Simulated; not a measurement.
# NCH5, a composed functional: a self-consistent calculation at fixed positions

Program: an electronic-structure code (development build), plane waves with its own PAW datasets. The system is an isolated atom, molecule or cluster in a periodic box.

## Input

Lengths are in Å, energies in eV and positions fractional. Keys for the starting density, mixing and convergence are left out.

```yaml
crystal:
  lattice:
    - [9.114892, 0.0, 0.0]
    - [0.0, 9.349765, 0.0]
    - [0.0, 0.0, 9.651818]
  atoms:
    - { symbol: "N", position: [0.490555925, 0.465301187, 0.415036704] }
    - { symbol: C, position: [0.508550277, 0.49988171, 0.560436957] }
    - { symbol: H, position: [0.580863377, 0.412879905, 0.382799159] }
    - { symbol: H, position: [0.405348489, 0.39516585, 0.407265272] }
    - { symbol: H, position: [0.409082453, 0.482880959, 0.617200841] }
    - { symbol: H, position: [0.544548145, 0.60483415, 0.570179241] }
    - { symbol: H, position: [0.594651511, 0.433445751, 0.605281631] }
kpoints:
  mp_grid: { grid: [1, 1, 1], shift: [0, 0, 0] }
magnetization:
  spin_polarized: false
scf:
  occupations: { method: fermi_dirac, width: 0.0148 }
hamiltonian:
  pseudopotentials: { kind: paw }
  xc: { preset: r2scan0, exx: 0.086 }
basis:
  ecutwfc: 500
```

## Result

- Free energy: -717.0214 eV per cell, -102.4316 eV per atom (its zero depends on the PAW datasets)
- Valence electrons: 14
- k-points at the start of the run: 1
- Spin: not polarised

Electrons near each atom are the smooth valence density's integral over a sphere (radii in Å: N 1.02, C 1.06, H 0.66). The spheres may overlap, only waves up to 11 Å⁻¹ are summed, and the values aren't ionic charges.

| Atom | Electrons |
|---|---|
| N 1 | 5.51 |
| C 2 | 4.82 |
| H 3 | 0.99 |
| H 4 | 0.97 |
| H 5 | 0.91 |
| H 6 | 0.96 |
| H 7 | 0.90 |

Long-wave Fourier components of the smooth valence density, as its integral over the cell times exp(-iG·r), in electrons:

| h k l | d, Å | Re | Im |
|---|---|---|---|
| 0 0 1 | 9.652 | -11.5 | -0.64 |
| 0 1 0 | 9.350 | -12.7 | -1.87 |
| 1 0 0 | 9.115 | -12.7 | 0.10 |
| 0 1 1 | 6.715 | 9.41 | 1.97 |
| 0 1 -1 | 6.715 | 11.3 | 0.91 |
| 1 0 1 | 6.627 | 10.1 | 0.58 |
| 1 0 -1 | 6.627 | 10.8 | -0.79 |
| 1 1 0 | 6.527 | 11.4 | 1.57 |
| 1 -1 0 | 6.527 | 11.7 | -1.67 |
| 1 1 1 | 5.407 | -8.23 | -1.71 |
| 1 1 -1 | 5.407 | -10.5 | -0.67 |
| 1 -1 1 | 5.407 | -10.2 | 0.66 |
| 1 -1 -1 | 5.407 | -9.00 | 1.97 |
| 0 0 2 | 4.826 | 5.55 | 0.82 |

This state isn't known to be the ground state.
